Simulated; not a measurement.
# Zn16O16, r2SCAN +U: a self-consistent calculation at fixed positions

Program: an electronic-structure code (development build), plane waves with its own PAW datasets. The cell is a crystal's, with a point defect. It was generated, and needn't be a real material.

## Input

Lengths are in Å, energies in eV and positions fractional. Keys for the starting density, mixing and convergence are left out.

```yaml
crystal:
  lattice:
    - [6.51776266, 0.0, 0.0]
    - [-3.25888133, 5.64454804, 0.0]
    - [0.0, 0.0, 10.52618669]
  atoms:
    - { symbol: Zn, position: [0.166666667, 0.833333333, 0.0] }
    - { symbol: Zn, position: [0.166666667, 0.833333333, 0.5] }
    - { symbol: Zn, position: [0.188078062, 0.344039031, 0.003886168] }
    - { symbol: Zn, position: [0.166666667, 0.333333333, 0.5] }
    - { symbol: Zn, position: [0.655960969, 0.811921938, 0.003886168] }
    - { symbol: Zn, position: [0.666666667, 0.833333333, 0.5] }
    - { symbol: Zn, position: [0.655960969, 0.344039031, 0.003886168] }
    - { symbol: Zn, position: [0.666666667, 0.333333333, 0.5] }
    - { symbol: Zn, position: [0.333333333, 0.666666667, 0.25] }
    - { symbol: Zn, position: [0.333333333, 0.666666667, 0.75] }
    - { symbol: Zn, position: [0.333333333, 0.166666667, 0.25] }
    - { symbol: Zn, position: [0.333333333, 0.166666667, 0.75] }
    - { symbol: Zn, position: [0.833333333, 0.666666667, 0.25] }
    - { symbol: Zn, position: [0.833333333, 0.666666667, 0.75] }
    - { symbol: Zn, position: [0.833333333, 0.166666667, 0.25] }
    - { symbol: Zn, position: [0.833333333, 0.166666667, 0.737878538] }
    - { symbol: O, position: [0.166666667, 0.833333333, 0.1895] }
    - { symbol: O, position: [0.166666667, 0.833333333, 0.6895] }
    - { symbol: O, position: [0.166666667, 0.333333333, 0.1895] }
    - { symbol: O, position: [0.166666667, 0.333333333, 0.6895] }
    - { symbol: O, position: [0.666666667, 0.833333333, 0.1895] }
    - { symbol: O, position: [0.666666667, 0.833333333, 0.6895] }
    - { symbol: O, position: [0.666666667, 0.333333333, 0.1895] }
    - { symbol: O, position: [0.666666667, 0.333333333, 0.6895] }
    - { symbol: O, position: [0.333333333, 0.666666667, 0.4395] }
    - { symbol: O, position: [0.333333333, 0.666666667, 0.9395] }
    - { symbol: O, position: [0.333333333, 0.166666667, 0.4395] }
    - { symbol: O, position: [0.333333333, 0.166666667, 0.9395] }
    - { symbol: O, position: [0.833333333, 0.666666667, 0.4395] }
    - { symbol: O, position: [0.833333333, 0.666666667, 0.9395] }
    - { symbol: O, position: [0.833333333, 0.166666667, 0.4395] }
    - { symbol: O, position: [0.833333333, 0.166666667, 0.9395], spin: 1.0 }
kpoints:
  mp_grid: { grid: [3, 3, 2], shift: [0.0, 0.0, 0.5] }
magnetization:
  spin_polarized: true
scf:
  occupations: { method: fermi_dirac }
hamiltonian:
  pseudopotentials: { kind: paw }
  xc: r2scan
  hubbard:
    projectors: all-electron-ortho-atomic
    sites: [{ species: O, l: p, u_eff: 7.85 }]
basis:
  ecutwfc: 500
total_charge: 1
```

## Result

- Free energy: -62293.7540 eV per cell, -1946.6798 eV per atom (its zero depends on the PAW datasets)
- Energy extrapolated to zero smearing: -62293.7540 eV per cell
- Valence electrons: 287
- k-points at the start of the run: 4
- Spin: collinear

Electrons near each atom are the smooth valence density's integral over a sphere (radii in Å: Zn 1.40, O 0.95). The spheres may overlap, only waves up to 11 Å⁻¹ are summed, and the values aren't ionic charges. The spin moments are the program's own, from other spheres that don't overlap.

| Atom | Electrons | Spin moment, μB |
|---|---|---|
| Zn 1 | 11.66 | 0.00 |
| Zn 2 | 11.66 | 0.00 |
| Zn 3 | 11.70 | 0.01 |
| Zn 4 | 11.66 | 0.00 |
| Zn 5 | 11.70 | 0.01 |
| Zn 6 | 11.66 | 0.00 |
| Zn 7 | 11.70 | 0.01 |
| Zn 8 | 11.66 | 0.00 |
| Zn 9 | 11.67 | 0.00 |
| Zn 10 | 11.66 | 0.00 |
| Zn 11 | 11.67 | 0.00 |
| Zn 12 | 11.66 | 0.00 |
| Zn 13 | 11.67 | 0.00 |
| Zn 14 | 11.66 | 0.00 |
| Zn 15 | 11.65 | 0.00 |
| Zn 16 | 11.63 | 0.04 |
| O 17 | 5.83 | 0.00 |
| O 18 | 5.83 | 0.00 |
| O 19 | 5.83 | 0.01 |
| O 20 | 5.83 | 0.01 |
| O 21 | 5.83 | 0.01 |
| O 22 | 5.83 | 0.01 |
| O 23 | 5.83 | 0.01 |
| O 24 | 5.83 | 0.01 |
| O 25 | 5.83 | 0.00 |
| O 26 | 5.84 | 0.00 |
| O 27 | 5.83 | 0.00 |
| O 28 | 5.84 | 0.00 |
| O 29 | 5.83 | 0.00 |
| O 30 | 5.84 | 0.00 |
| O 31 | 5.83 | 0.00 |
| O 32 | 5.53 | 0.78 |

Long-wave Fourier components of the smooth valence density, as its integral over the cell times exp(-iG·r), in electrons:

| h k l | d, Å | Re | Im |
|---|---|---|---|
| 0 0 1 | 10.526 | -1.12 | -0.97 |
| 0 1 0 | 5.644 | -2.57 | 1.66 |
| 1 0 0 | 5.644 | -2.57 | -1.66 |
| 1 -1 0 | 5.644 | 2.57 | -1.66 |
| 0 0 2 | 5.263 | -0.08 | -3.19 |
| 0 1 1 | 4.974 | -3.19 | 2.31 |
| 0 1 -1 | 4.974 | -2.56 | 2.11 |
| 1 0 1 | 4.974 | -2.56 | -2.11 |
| 1 0 -1 | 4.974 | -3.19 | -2.31 |
| 1 -1 1 | 4.974 | 3.19 | -2.31 |
| 1 -1 -1 | 4.974 | 2.56 | -2.11 |
| 0 1 2 | 3.849 | -3.89 | 0.79 |
| 0 1 -2 | 3.849 | -0.52 | 1.74 |
| 1 0 2 | 3.849 | -0.52 | -1.74 |

This state isn't known to be the ground state.
